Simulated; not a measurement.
# Sn2Tb2Cd2, PBE +U: a self-consistent calculation at fixed positions

Program: an electronic-structure code (development build), plane waves with its own PAW datasets. The cell is a known structure type with other elements put in, then strained and with its atoms displaced. It was generated, and needn't be a real material.

## Input

Lengths are in Å, energies in eV and positions fractional. Keys for the starting density, mixing and convergence are left out.

```yaml
crystal:
  lattice:
    - [4.854288, 0.081523, -0.041661]
    - [-2.356543, 3.970067, 0.051531]
    - [-0.065003, 0.055312, 7.071996]
  atoms:
    - { symbol: Sn, position: [0.319898, 0.614035, 0.300603] }
    - { symbol: Sn, position: [0.69266, 0.278358, 0.773311] }
    - { symbol: Tb, position: [0.988725, 0.040202, 0.99411] }
    - { symbol: Tb, position: [0.998376, 0.047399, 0.524756] }
    - { symbol: Cd, position: [0.362374, 0.693849, 0.737109] }
    - { symbol: Cd, position: [0.683463, 0.360584, 0.187107] }
kpoints:
  mp_grid: { grid: [4, 5, 3], shift: [0.0, 0.5, 0.5] }
magnetization:
  spin_polarized: false
scf:
  occupations: { method: cold, width: 0.0167 }
hamiltonian:
  pseudopotentials: { kind: paw }
  xc: pbe
  hubbard:
    projectors: all-electron-ortho-atomic
    sites: [{ species: Tb, l: f, u_eff: 2.58 }]
basis:
  ecutwfc: 420
```

## Result

- Free energy: -48432.4091 eV per cell, -8072.0682 eV per atom (its zero depends on the PAW datasets)
- Energy extrapolated to zero smearing: -48432.4088 eV per cell
- Valence electrons: 106
- k-points at the start of the run: 31
- Spin: not polarised

Electrons near each atom are the smooth valence density's integral over a sphere (radii in Å: Sn 1.40, Tb 1.40, Cd 1.40). The spheres may overlap, only waves up to 11 Å⁻¹ are summed, and the values aren't ionic charges.

| Atom | Electrons |
|---|---|
| Sn 1 | 12.46 |
| Sn 2 | 12.68 |
| Tb 3 | 17.00 |
| Tb 4 | 16.98 |
| Cd 5 | 19.10 |
| Cd 6 | 18.95 |

Eigenvalues of the Hubbard occupation matrices (for one spin):

- Tb 3 4f: 0.02 0.05 0.21 0.99 0.99 1.00 1.00
- Tb 4 4f: 0.03 0.04 0.21 0.99 0.99 1.00 1.00

Long-wave Fourier components of the smooth valence density, as its integral over the cell times exp(-iG·r), in electrons:

| h k l | d, Å | Re | Im |
|---|---|---|---|
| 0 0 1 | 7.071 | 3.71 | 5.12 |
| 1 0 0 | 4.216 | 3.59 | 3.98 |
| 1 -1 0 | 4.088 | 0.43 | 13.1 |
| 0 1 0 | 4.009 | 1.93 | -8.33 |
| 1 0 -1 | 3.633 | -7.74 | 12.1 |
| 1 0 1 | 3.609 | 6.42 | 10.0 |
| 1 -1 -1 | 3.576 | 10.6 | -5.19 |
| 0 0 2 | 3.535 | -16.2 | -7.75 |
| 0 1 1 | 3.511 | -9.73 | 2.87 |
| 1 -1 1 | 3.504 | -15.0 | -13.6 |
| 0 1 -1 | 3.464 | 7.82 | -19.1 |
| 1 0 -2 | 2.719 | 28.9 | 1.16 |
| 1 -1 -2 | 2.706 | 45.9 | 1.99 |
| 1 0 2 | 2.699 | 45.7 | 0.77 |

This state isn't known to be the ground state.
